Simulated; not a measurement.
# Tl2Se6O2Sr6, PBE: a self-consistent calculation at fixed positions

Program: an electronic-structure code (development build), plane waves with its own PAW datasets. The cell is a slab in vacuum. It was generated, and needn't be a real material.

## Input

Lengths are in Å, energies in eV and positions fractional. Keys for the starting density, mixing and convergence are left out.

```yaml
crystal:
  lattice:
    - [7.543503, 0.0, 0.0]
    - [-1.819786, -8.158443, 0.0]
    - [0.0, 0.0, 24.06267613]
  atoms:
    - { symbol: Tl, position: [0.753008, 0.582634, 0.56265768] }
    - { symbol: Tl, position: [0.790108, 0.229522, 0.4811381] }
    - { symbol: Se, position: [0.999387, 0.851528, 0.57285965] }
    - { symbol: Se, position: [0.519247, 0.988686, 0.46214771] }
    - { symbol: Se, position: [0.895359, 0.30927, 0.57310049] }
    - { symbol: Se, position: [0.658084, 0.531481, 0.45492514] }
    - { symbol: Se, position: [0.467595, 0.596689, 0.62053776] }
    - { symbol: Se, position: [0.078938, 0.259475, 0.41047578] }
    - { symbol: O, position: [0.164256, 0.615231, 0.40496886] }
    - { symbol: O, position: [0.407096, 0.210748, 0.64675583] }
    - { symbol: Sr, position: [0.471237, 0.754703, 0.35324417] }
    - { symbol: Sr, position: [0.443916, 0.23173, 0.35618953] }
    - { symbol: Sr, position: [0.637161, 0.977324, 0.59831181] }
    - { symbol: Sr, position: [0.907273, 0.885368, 0.43580369] }
    - { symbol: Sr, position: [0.253219, 0.650503, 0.51059088] }
    - { symbol: Sr, position: [0.281034, 0.202843, 0.5375204] }
kpoints:
  mp_grid: { grid: [3, 3, 1], shift: [0.5, 0.0, 0.0] }
magnetization:
  spin_polarized: false
scf:
  occupations: { method: fermi_dirac }
  lower_state_search: "off"
hamiltonian:
  pseudopotentials: { kind: paw }
  xc: pbe
efield:
  axis: 3
  dipole_correction: true
basis:
  ecutwfc: 420
```

## Result

- Free energy: -78109.8424 eV per cell, -4881.8652 eV per atom (its zero depends on the PAW datasets)
- Energy extrapolated to zero smearing: -78109.6753 eV per cell
- Valence electrons: 194
- k-points at the start of the run: 5
- Spin: not polarised

Electrons near each atom are the smooth valence density's integral over a sphere (radii in Å: Tl 1.40, Se 1.40, O 0.95, Sr 1.40). The spheres may overlap, only waves up to 11 Å⁻¹ are summed, and the values aren't ionic charges.

| Atom | Electrons |
|---|---|
| Tl 1 | 11.39 |
| Tl 2 | 11.50 |
| Se 3 | 15.01 |
| Se 4 | 15.06 |
| Se 5 | 15.12 |
| Se 6 | 14.97 |
| Se 7 | 14.90 |
| Se 8 | 14.91 |
| O 9 | 5.40 |
| O 10 | 5.30 |
| Sr 11 | 7.96 |
| Sr 12 | 7.92 |
| Sr 13 | 7.96 |
| Sr 14 | 7.97 |
| Sr 15 | 7.99 |
| Sr 16 | 7.94 |

Long-wave Fourier components of the smooth valence density, as its integral over the cell times exp(-iG·r), in electrons:

| h k l | d, Å | Re | Im |
|---|---|---|---|
| 0 0 1 | 24.063 | -166 | 2.50 |
| 0 0 2 | 12.031 | 97.2 | -6.19 |
| 0 1 0 | 8.158 | -7.66 | -6.36 |
| 0 0 3 | 8.021 | -24.0 | 8.35 |
| 0 1 1 | 7.726 | 0.44 | 0.89 |
| 0 1 -1 | 7.726 | 11.5 | 10.2 |
| 1 0 0 | 7.363 | -12.7 | 17.3 |
| 1 0 1 | 7.040 | -3.24 | -18.5 |
| 1 0 -1 | 7.040 | 12.4 | -20.0 |
| 0 1 2 | 6.752 | 8.54 | 2.85 |
| 0 1 -2 | 6.752 | -11.7 | -10.7 |
| 1 0 2 | 6.280 | 23.2 | 20.6 |
| 1 0 -2 | 6.280 | -0.50 | 24.4 |
| 1 -1 0 | 6.175 | 4.13 | 9.20 |

This state isn't known to be the ground state.
